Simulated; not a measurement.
# IrSn3La, a composed functional: a self-consistent calculation at fixed positions

Program: an electronic-structure code (development build), plane waves with its own PAW datasets. The cell is a known structure type with other elements put in, then strained and with its atoms displaced. It was generated, and needn't be a real material.

## Input

Lengths are in Å, energies in eV and positions fractional. Keys for the starting density, mixing and convergence are left out.

```yaml
crystal:
  lattice:
    - [-0.002971, 4.750261, 0.017108]
    - [4.751181, -0.002971, 0.000396]
    - [2.373649, 2.353992, -5.437392]
  atoms:
    - { symbol: Ir, position: [0.043001, 0.033803, 0.985812], spin: 1.0 }
    - { symbol: Sn, position: [0.691669, 0.663248, 0.43461] }
    - { symbol: Sn, position: [0.569575, 0.133943, 0.788715] }
    - { symbol: Sn, position: [0.145118, 0.653281, 0.767963] }
    - { symbol: La, position: [0.344767, 0.320742, 0.308269] }
kpoints:
  mp_grid: { grid: [3, 3, 2], shift: [0, 0, 0] }
magnetization:
  spin_polarized: true
scf:
  occupations: { method: fermi_dirac, width: 0.0103 }
hamiltonian:
  pseudopotentials: { kind: paw }
  xc:
    exchange: pbe
    correlation: pbe
    exx: { coeff: 0.264, omega: 0.197 }
basis:
  ecutwfc: 420
```

## Result

The hybrid ran on the mesh above. Its free energy and density were then corrected to a 4×4×4 mesh, by adding the change that a PBE run showed between the two meshes.

- Free energy: -36278.3344 eV per cell, -7255.6669 eV per atom (its zero depends on the PAW datasets)
- Valence electrons: 70
- k-points at the start of the run: 10
- Spin: collinear
- Total spin moment of the cell: about 0.0 μB

Electrons near each atom are the smooth valence density's integral over a sphere (radii in Å: Ir 1.40, Sn 1.40, La 1.40). The spheres may overlap, only waves up to 11 Å⁻¹ are summed, and the values aren't ionic charges. The spin moments are the program's own, from other spheres that don't overlap.

| Atom | Electrons | Spin moment, μB |
|---|---|---|
| Ir 1 | 16.24 | 0.02 |
| Sn 2 | 12.61 | 0.00 |
| Sn 3 | 12.61 | 0.00 |
| Sn 4 | 12.40 | 0.01 |
| La 5 | 8.17 | 0.01 |

Long-wave Fourier components of the smooth valence density, as its integral over the cell times exp(-iG·r), in electrons:

| h k l | d, Å | Re | Im |
|---|---|---|---|
| 0 0 1 | 5.446 | 5.07 | 12.1 |
| 1 0 0 | 4.366 | 2.28 | -2.88 |
| 0 1 0 | 4.355 | 5.71 | 1.23 |
| 0 1 1 | 4.355 | 17.3 | -3.18 |
| 1 0 1 | 4.343 | 19.1 | -7.33 |
| 1 -1 0 | 3.361 | 7.43 | -6.97 |
| 1 1 1 | 3.357 | -0.13 | 8.27 |
| 1 0 -1 | 2.895 | 8.19 | -9.96 |
| 0 1 -1 | 2.885 | 15.4 | -12.3 |
| 0 1 2 | 2.885 | 6.29 | 3.03 |
| 1 0 2 | 2.875 | 7.11 | 3.73 |
| 1 -1 -1 | 2.867 | -3.91 | 20.4 |
| 1 1 0 | 2.865 | 1.97 | 7.31 |
| 1 -1 1 | 2.854 | 0.84 | -20.0 |

This state isn't known to be the ground state.
